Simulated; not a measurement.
# Sc2Cl6C3, r2SCAN: a self-consistent calculation at fixed positions

Program: an electronic-structure code (development build), plane waves with its own PAW datasets. The cell is a known structure type with other elements put in, then strained and with its atoms displaced. It was generated, and needn't be a real material.

## Input

Lengths are in Å, energies in eV and positions fractional. Keys for the starting density, mixing and convergence are left out.

```yaml
crystal:
  lattice:
    - [3.843856, 2.18441, 6.117263]
    - [-3.730528, 2.245576, 6.021991]
    - [0.109635, -4.510445, 6.099406]
  atoms:
    - { symbol: Sc, position: [0.184496, 0.164176, 0.172951] }
    - { symbol: Sc, position: [0.829176, 0.846275, 0.833334] }
    - { symbol: Cl, position: [0.824476, 0.400173, 0.002923] }
    - { symbol: Cl, position: [0.013363, 0.81988, 0.41613] }
    - { symbol: Cl, position: [0.411041, 0.0119, 0.817784] }
    - { symbol: Cl, position: [0.984418, 0.581779, 0.185202] }
    - { symbol: Cl, position: [0.586151, 0.182722, 0.997187] }
    - { symbol: Cl, position: [0.191715, 0.982728, 0.587319] }
    - { symbol: C, position: [0.303946, 0.988201, 0.698721] }
    - { symbol: C, position: [0.702244, 0.295721, 7.2e-05] }
    - { symbol: C, position: [0.989627, 0.699667, 0.30186] }
kpoints:
  mp_grid: { grid: [3, 3, 3], shift: [0.5, 0.0, 0.5] }
magnetization:
  spin_polarized: false
scf:
  occupations: { method: cold, width: 0.0937 }
  lower_state_search: "off"
hamiltonian:
  pseudopotentials: { kind: paw }
  xc: r2scan
basis:
  ecutwfc: 500
```

## Result

- Free energy: -11520.0816 eV per cell, -1047.2801 eV per atom (its zero depends on the PAW datasets)
- Energy extrapolated to zero smearing: -11520.0827 eV per cell
- Valence electrons: 76
- k-points at the start of the run: 14
- Spin: not polarised

Electrons near each atom are the smooth valence density's integral over a sphere (radii in Å: Sc 1.40, Cl 1.28, C 1.06). The spheres may overlap, only waves up to 11 Å⁻¹ are summed, and the values aren't ionic charges.

| Atom | Electrons |
|---|---|
| Sc 1 | 9.39 |
| Sc 2 | 9.36 |
| Cl 3 | 6.85 |
| Cl 4 | 6.58 |
| Cl 5 | 6.65 |
| Cl 6 | 6.76 |
| Cl 7 | 6.88 |
| Cl 8 | 6.87 |
| C 9 | 4.68 |
| C 10 | 4.89 |
| C 11 | 4.49 |

Long-wave Fourier components of the smooth valence density, as its integral over the cell times exp(-iG·r), in electrons:

| h k l | d, Å | Re | Im |
|---|---|---|---|
| 0 0 1 | 6.327 | 16.6 | -0.12 |
| 1 0 0 | 6.202 | 15.8 | -0.32 |
| 0 1 0 | 6.190 | 18.1 | -0.46 |
| 1 1 1 | 6.078 | -5.41 | 2.24 |
| 1 0 1 | 5.436 | -11.4 | 0.89 |
| 1 1 0 | 5.390 | -11.0 | 0.14 |
| 0 1 1 | 5.279 | -10.6 | -0.74 |
| 0 1 -1 | 3.885 | -0.10 | -26.8 |
| 1 0 -1 | 3.831 | -0.90 | 25.3 |
| 1 1 2 | 3.788 | -1.30 | 1.07 |
| 1 -1 0 | 3.786 | -1.69 | -25.3 |
| 2 1 1 | 3.773 | -2.32 | 1.13 |
| 1 2 1 | 3.714 | -3.79 | 0.24 |
| 1 0 2 | 3.303 | -17.7 | 8.73 |

This state isn't known to be the ground state.
